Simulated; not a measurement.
# Bi2As2Mg, r2SCAN: a self-consistent calculation at fixed positions

Program: an electronic-structure code (development build), plane waves with its own PAW datasets. The cell is a known structure type with other elements put in, then strained and with its atoms displaced. It was generated, and needn't be a real material.

## Input

Lengths are in Å, energies in eV and positions fractional. Keys for the starting density, mixing and convergence are left out.

```yaml
crystal:
  lattice:
    - [4.362498, 0.003275, 0.000378]
    - [-2.178413, 3.773658, 0.000706]
    - [0.000652, 0.001781, 7.510185]
  atoms:
    - { symbol: Bi, position: [0.369408, 0.688021, 0.395673] }
    - { symbol: Bi, position: [0.721765, 0.410348, 0.644258] }
    - { symbol: As, position: [0.441002, 0.711362, 0.738407] }
    - { symbol: As, position: [0.611896, 0.265323, 0.277682] }
    - { symbol: Mg, position: [0.036227, 0.955457, 0.047087] }
kpoints:
  mp_grid: { grid: [5, 5, 3], shift: [0.0, 0.0, 0.0] }
magnetization:
  spin_polarized: false
scf:
  occupations: { method: fermi_dirac }
  lower_state_search: "off"
hamiltonian:
  pseudopotentials: { kind: paw }
  xc: r2scan
basis:
  ecutwfc: 500
```

## Result

- Free energy: -36472.4550 eV per cell, -7294.4910 eV per atom (its zero depends on the PAW datasets)
- Energy extrapolated to zero smearing: -36472.4284 eV per cell
- Valence electrons: 70
- k-points at the start of the run: 38
- Spin: not polarised

Electrons near each atom are the smooth valence density's integral over a sphere (radii in Å: Bi 1.40, As 1.40, Mg 1.40). The spheres may overlap, only waves up to 11 Å⁻¹ are summed, and the values aren't ionic charges.

| Atom | Electrons |
|---|---|
| Bi 1 | 13.18 |
| Bi 2 | 13.16 |
| As 3 | 14.48 |
| As 4 | 14.40 |
| Mg 5 | 8.68 |

Long-wave Fourier components of the smooth valence density, as its integral over the cell times exp(-iG·r), in electrons:

| h k l | d, Å | Re | Im |
|---|---|---|---|
| 0 0 1 | 7.510 | -13.3 | -0.16 |
| 1 0 0 | 3.780 | -20.3 | 3.99 |
| 0 1 0 | 3.775 | -8.39 | 5.61 |
| 1 -1 0 | 3.775 | -9.05 | -1.95 |
| 0 0 2 | 3.755 | -15.6 | -2.11 |
| 1 0 1 | 3.377 | 14.2 | -4.32 |
| 1 0 -1 | 3.376 | 15.3 | -1.19 |
| 0 1 1 | 3.374 | 2.62 | -8.05 |
| 1 -1 -1 | 3.373 | 21.6 | -6.45 |
| 1 -1 1 | 3.373 | 3.09 | -1.51 |
| 0 1 -1 | 3.372 | 26.4 | 6.97 |
| 1 0 2 | 2.664 | 27.6 | -14.5 |
| 1 0 -2 | 2.663 | 11.6 | 1.67 |
| 0 1 2 | 2.663 | 4.78 | 3.36 |

This state isn't known to be the ground state.
